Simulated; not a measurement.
# ZnO2Pr, a composed functional +U: a self-consistent calculation at fixed positions

Program: an electronic-structure code (development build), plane waves with its own PAW datasets. The cell is a known structure type with other elements put in, at an estimated volume. It was generated, and needn't be a real material.

## Input

Lengths are in Å, energies in eV and positions fractional. Keys for the starting density, mixing and convergence are left out.

```yaml
crystal:
  lattice:
    - [1.620996, 2.807645, 0.0]
    - [-1.620996, 2.807645, 0.0]
    - [0.0, -1.871761, 5.536922]
  atoms:
    - { symbol: Zn, position: [0.0, 0.0, 0.0] }
    - { symbol: O, position: [0.23, 0.23, 0.69] }
    - { symbol: O, position: [0.77, 0.77, 0.31] }
    - { symbol: Pr, position: [0.5, 0.5, 0.5] }
kpoints:
  mp_grid: { grid: [6, 6, 3], shift: [0.5, 0.5, 0.5] }
magnetization:
  spin_polarized: false
scf:
  occupations: { method: fermi_dirac }
hamiltonian:
  pseudopotentials: { kind: paw }
  xc: { exchange: { slater: 0.37, rpw86: 0.63 }, correlation: pbe }
  hubbard:
    projectors: all-electron-ortho-atomic
    sites: [{ species: Pr, l: f, u_eff: 3.63 }]
basis:
  ecutwfc: 420
```

## Result

- Free energy: -11303.3319 eV per cell, -2825.8330 eV per atom (its zero depends on the PAW datasets)
- Energy extrapolated to zero smearing: -11303.2923 eV per cell
- Valence electrons: 37
- k-points at the start of the run: 33
- Spin: not polarised

Electrons near each atom are the smooth valence density's integral over a sphere (radii in Å: Zn 1.40, O 0.95, Pr 1.40). The spheres may overlap, only waves up to 11 Å⁻¹ are summed, and the values aren't ionic charges.

| Atom | Electrons |
|---|---|
| Zn 1 | 10.96 |
| O 2 | 5.80 |
| O 3 | 5.80 |
| Pr 4 | 11.16 |

Eigenvalues of the Hubbard occupation matrices (for one spin):

- Pr 4 4f: 0.02 0.02 0.03 0.06 0.06 0.09 0.89

Long-wave Fourier components of the smooth valence density, as its integral over the cell times exp(-iG·r), in electrons:

| h k l | d, Å | Re | Im |
|---|---|---|---|
| 0 0 1 | 5.537 | -3.35 | 0.00 |
| 0 0 2 | 2.768 | 6.93 | 0.00 |
| 0 1 0 | 2.768 | 4.11 | 0.00 |
| 1 0 0 | 2.768 | 4.11 | 0.00 |
| 1 1 -1 | 2.768 | 4.11 | 0.00 |
| 1 0 -1 | 2.660 | 4.49 | 0.00 |
| 0 1 -1 | 2.660 | 4.49 | 0.00 |
| 1 1 0 | 2.660 | 4.49 | 0.00 |
| 1 0 1 | 2.326 | 17.2 | 0.00 |
| 0 1 1 | 2.326 | 17.2 | 0.00 |
| 1 1 -2 | 2.326 | 17.2 | 0.00 |
| 1 0 -2 | 2.144 | 7.79 | 0.00 |
| 0 1 -2 | 2.144 | 7.79 | 0.00 |
| 1 1 1 | 2.144 | 7.79 | 0.00 |

This state isn't known to be the ground state.
